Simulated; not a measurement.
# F6CoSn, r2SCAN: a self-consistent calculation at fixed positions

Program: an electronic-structure code (development build), plane waves with its own PAW datasets. The cell is strained, with displaced atoms. It was generated, and needn't be a real material.

## Input

Lengths are in Å, energies in eV and positions fractional. Keys for the starting density, mixing and convergence are left out.

```yaml
crystal:
  lattice:
    - [5.370169, -0.130525, -0.020175]
    - [-2.798122, 4.556969, 0.037138]
    - [0.057377, -2.966629, 4.577537]
  atoms:
    - { symbol: F, position: [0.434712, 0.227537, 0.27347] }
    - { symbol: F, position: [0.014946, 0.413947, 0.224209] }
    - { symbol: F, position: [0.820652, 0.820973, 0.254028] }
    - { symbol: F, position: [0.589016, 0.764188, 0.759684] }
    - { symbol: F, position: [0.989699, 0.604373, 0.77402] }
    - { symbol: F, position: [0.186234, 0.143814, 0.729474] }
    - { symbol: Co, position: [0.516763, 0.011663, 0.494856] }
    - { symbol: Sn, position: [0.014568, 0.990029, 0.001683] }
kpoints:
  mp_grid: { grid: [4, 5, 4], shift: [0.5, 0.0, 0.0] }
magnetization:
  spin_polarized: false
scf:
  occupations: { method: fermi_dirac }
  lower_state_search: "off"
hamiltonian:
  pseudopotentials: { kind: paw }
  xc: r2scan
basis:
  ecutwfc: 500
```

## Result

- Free energy: -16026.0409 eV per cell, -2003.2551 eV per atom (its zero depends on the PAW datasets)
- Energy extrapolated to zero smearing: -16025.9307 eV per cell
- Valence electrons: 73
- k-points at the start of the run: 40
- Spin: not polarised

Electrons near each atom are the smooth valence density's integral over a sphere (radii in Å: F 0.96, Co 1.39, Sn 1.40). The spheres may overlap, only waves up to 11 Å⁻¹ are summed, and the values aren't ionic charges.

| Atom | Electrons |
|---|---|
| F 1 | 6.70 |
| F 2 | 6.70 |
| F 3 | 6.72 |
| F 4 | 6.70 |
| F 5 | 6.83 |
| F 6 | 6.71 |
| Co 7 | 15.44 |
| Sn 8 | 13.11 |

Long-wave Fourier components of the smooth valence density, as the integral over the cell of the density times exp(-iG·r), in electrons:

| h k l | d, Å | Re | Im |
|---|---|---|---|
| 0 0 1 | 4.595 | -3.51 | -0.54 |
| 1 -1 0 | 4.473 | 3.05 | -3.62 |
| 1 0 0 | 4.285 | 2.56 | 1.11 |
| 0 1 -1 | 4.252 | 2.53 | 2.82 |
| 1 -1 1 | 3.865 | 18.3 | 1.11 |
| 0 1 0 | 3.781 | 20.5 | 0.95 |
| 1 0 -1 | 3.773 | 20.2 | -1.60 |
| 1 -1 -1 | 2.798 | 19.1 | -1.70 |
| 1 0 1 | 2.738 | 24.8 | -0.53 |
| 0 1 -2 | 2.718 | 22.8 | -2.21 |
| 2 -1 0 | 2.683 | 6.50 | -2.68 |
| 1 -2 1 | 2.670 | 3.45 | -0.65 |
| 1 1 -1 | 2.560 | 6.01 | -3.52 |
| 1 -1 2 | 2.366 | -7.66 | 0.05 |

This state isn't known to be the ground state. Spin polarisation was switched off, and a magnetic state may lie much lower.
